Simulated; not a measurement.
# Cs3Se2O8H, a composed functional: a self-consistent calculation at fixed positions

Program: an electronic-structure code (development build), plane waves with its own PAW datasets. The cell is a slab in vacuum. It was generated, and needn't be a real material.

## Input

Lengths are in Å, energies in eV and positions fractional. Keys for the starting density, mixing and convergence are left out.

```yaml
crystal:
  lattice:
    - [6.224178, 0.0, 0.0]
    - [3.122842, 5.473007, 0.0]
    - [0.0, 0.0, 23.18781057]
  atoms:
    - { symbol: Cs, position: [0.163964, 0.126365, 0.50178004] }
    - { symbol: Cs, position: [0.477091, 0.435868, 0.63342809] }
    - { symbol: Cs, position: [0.834692, 0.841158, 0.36657191] }
    - { symbol: Se, position: [0.509999, 0.484634, 0.41961549] }
    - { symbol: Se, position: [0.806614, 0.765734, 0.57833851] }
    - { symbol: O, position: [0.938446, 0.490673, 0.60333997] }
    - { symbol: O, position: [0.782202, 0.345802, 0.39455817] }
    - { symbol: O, position: [0.366501, 0.776574, 0.39380697] }
    - { symbol: O, position: [0.525283, 0.904721, 0.60558857] }
    - { symbol: O, position: [0.546706, 0.50575, 0.4930149] }
    - { symbol: O, position: [0.766292, 0.750534, 0.50585621] }
    - { symbol: O, position: [0.36888, 0.335479, 0.41173828] }
    - { symbol: O, position: [0.961997, 0.896508, 0.58762474] }
    - { symbol: H, position: [0.656223, 0.637065, 0.49942055] }
kpoints:
  mp_grid: { grid: [4, 4, 1], shift: [0.5, 0.5, 0.0] }
magnetization:
  spin_polarized: false
scf:
  occupations: { method: fermi_dirac }
  lower_state_search: "off"
hamiltonian:
  pseudopotentials: { kind: paw }
  xc: { exchange: { rpbe: 0.1, rpw86: 0.9 }, correlation: pbe }
efield:
  axis: 3
  dipole_correction: true
  amplitude: -0.252
basis:
  ecutwfc: 420
```

## Result

- Free energy: -32757.5959 eV per cell, -2339.8283 eV per atom (its zero depends on the PAW datasets)
- Energy extrapolated to zero smearing: -32757.5959 eV per cell
- Valence electrons: 108
- k-points at the start of the run: 8
- Spin: not polarised

Electrons near each atom are the smooth valence density's integral over a sphere (radii in Å: Cs 1.40, Se 1.40, O 0.95, H 0.66). The spheres may overlap, only waves up to 11 Å⁻¹ are summed, and the values aren't ionic charges.

| Atom | Electrons |
|---|---|
| Cs 1 | 6.68 |
| Cs 2 | 6.66 |
| Cs 3 | 6.67 |
| Se 4 | 18.32 |
| Se 5 | 18.56 |
| O 6 | 5.81 |
| O 7 | 5.85 |
| O 8 | 5.68 |
| O 9 | 5.77 |
| O 10 | 5.76 |
| O 11 | 5.81 |
| O 12 | 5.84 |
| O 13 | 5.87 |
| H 14 | 0.73 |

Long-wave Fourier components of the smooth valence density, as its integral over the cell times exp(-iG·r), in electrons:

| h k l | d, Å | Re | Im |
|---|---|---|---|
| 0 0 1 | 23.188 | -90.5 | -0.18 |
| 0 0 2 | 11.594 | 47.3 | 0.16 |
| 0 0 3 | 7.729 | 0.43 | 0.18 |
| 0 0 4 | 5.797 | -32.6 | -0.74 |
| 0 1 0 | 5.473 | -17.8 | 19.2 |
| 1 1 0 | 5.415 | 0.98 | 3.41 |
| 1 0 0 | 5.406 | -15.1 | 21.9 |
| 0 1 1 | 5.327 | 7.98 | -10.6 |
| 0 1 -1 | 5.327 | 22.1 | -21.7 |
| 1 1 1 | 5.273 | -2.86 | -16.2 |
| 1 1 -1 | 5.273 | 2.48 | 13.7 |
| 1 0 1 | 5.265 | 7.42 | -9.77 |
| 1 0 -1 | 5.265 | 17.5 | -26.8 |
| 0 1 2 | 4.949 | 6.22 | -3.53 |

This state isn't known to be the ground state.
